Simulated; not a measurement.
# Hf4B4Ni4, a composed functional: a self-consistent calculation at fixed positions

Program: an electronic-structure code (development build), plane waves with its own PAW datasets. The cell is a known structure type with other elements put in, at an estimated volume. It was generated, and needn't be a real material.

## Input

Lengths are in Å, energies in eV and positions fractional. Keys for the starting density, mixing and convergence are left out.

```yaml
crystal:
  lattice:
    - [6.002457, 0.0, 0.0]
    - [0.0, 3.539348, 0.0]
    - [0.0, 0.0, 6.911504]
  atoms:
    - { symbol: Hf, position: [0.0274, 0.25, 0.1815] }
    - { symbol: Hf, position: [0.4726, 0.75, 0.6815] }
    - { symbol: Hf, position: [0.5274, 0.25, 0.3185] }
    - { symbol: Hf, position: [0.9726, 0.75, 0.8185] }
    - { symbol: B, position: [0.7645, 0.25, 0.6312] }
    - { symbol: B, position: [0.7355, 0.75, 0.1312] }
    - { symbol: B, position: [0.2645, 0.25, 0.8688] }
    - { symbol: B, position: [0.2355, 0.75, 0.3688] }
    - { symbol: Ni, position: [0.1426, 0.25, 0.559] }
    - { symbol: Ni, position: [0.3574, 0.75, 0.059] }
    - { symbol: Ni, position: [0.6426, 0.25, 0.941] }
    - { symbol: Ni, position: [0.8574, 0.75, 0.441] }
kpoints:
  mp_grid: { grid: [3, 5, 3], shift: [0.5, 0.5, 0.5] }
magnetization:
  spin_polarized: false
scf:
  occupations: { method: fermi_dirac }
  lower_state_search: "off"
hamiltonian:
  pseudopotentials: { kind: paw }
  xc: { exchange: { b88: 0.9, slater: 0.1 }, correlation: lda }
basis:
  ecutwfc: 420
```

## Result

- Free energy: -87331.3093 eV per cell, -7277.6091 eV per atom (its zero depends on the PAW datasets)
- Energy extrapolated to zero smearing: -87331.1533 eV per cell
- Valence electrons: 188
- k-points at the start of the run: 12
- Spin: not polarised

Electrons near each atom are the smooth valence density's integral over a sphere (radii in Å: Hf 1.40, B 1.15, Ni 1.38). The spheres may overlap, only waves up to 11 Å⁻¹ are summed, and the values aren't ionic charges.

| Atom | Electrons |
|---|---|
| Hf 1 | 24.15 |
| Hf 2 | 24.15 |
| Hf 3 | 24.15 |
| Hf 4 | 24.15 |
| B 5 | 2.89 |
| B 6 | 2.89 |
| B 7 | 2.89 |
| B 8 | 2.89 |
| Ni 9 | 18.08 |
| Ni 10 | 18.08 |
| Ni 11 | 18.08 |
| Ni 12 | 18.08 |

Long-wave Fourier components of the smooth valence density, as its integral over the cell times exp(-iG·r), in electrons:

| h k l | d, Å | Re | Im |
|---|---|---|---|
| 1 0 1 | 4.532 | -2.10 | 0.00 |
| 1 0 -1 | 4.532 | -2.10 | 0.00 |
| 0 0 2 | 3.456 | -7.18 | 0.00 |
| 0 1 1 | 3.150 | -40.5 | 0.00 |
| 0 1 -1 | 3.150 | 40.5 | 0.00 |
| 2 0 0 | 3.001 | 47.9 | 0.00 |
| 1 0 2 | 2.995 | -32.0 | 0.00 |
| 1 0 -2 | 2.995 | 32.0 | 0.00 |
| 1 1 1 | 2.789 | 30.1 | 0.00 |
| 1 1 -1 | 2.789 | 30.1 | 0.00 |
| 1 -1 1 | 2.789 | -30.1 | 0.00 |
| 1 -1 -1 | 2.789 | -30.1 | 0.00 |
| 2 0 1 | 2.753 | -2.32 | 0.00 |
| 2 0 -1 | 2.753 | 2.32 | 0.00 |

This state isn't known to be the ground state.
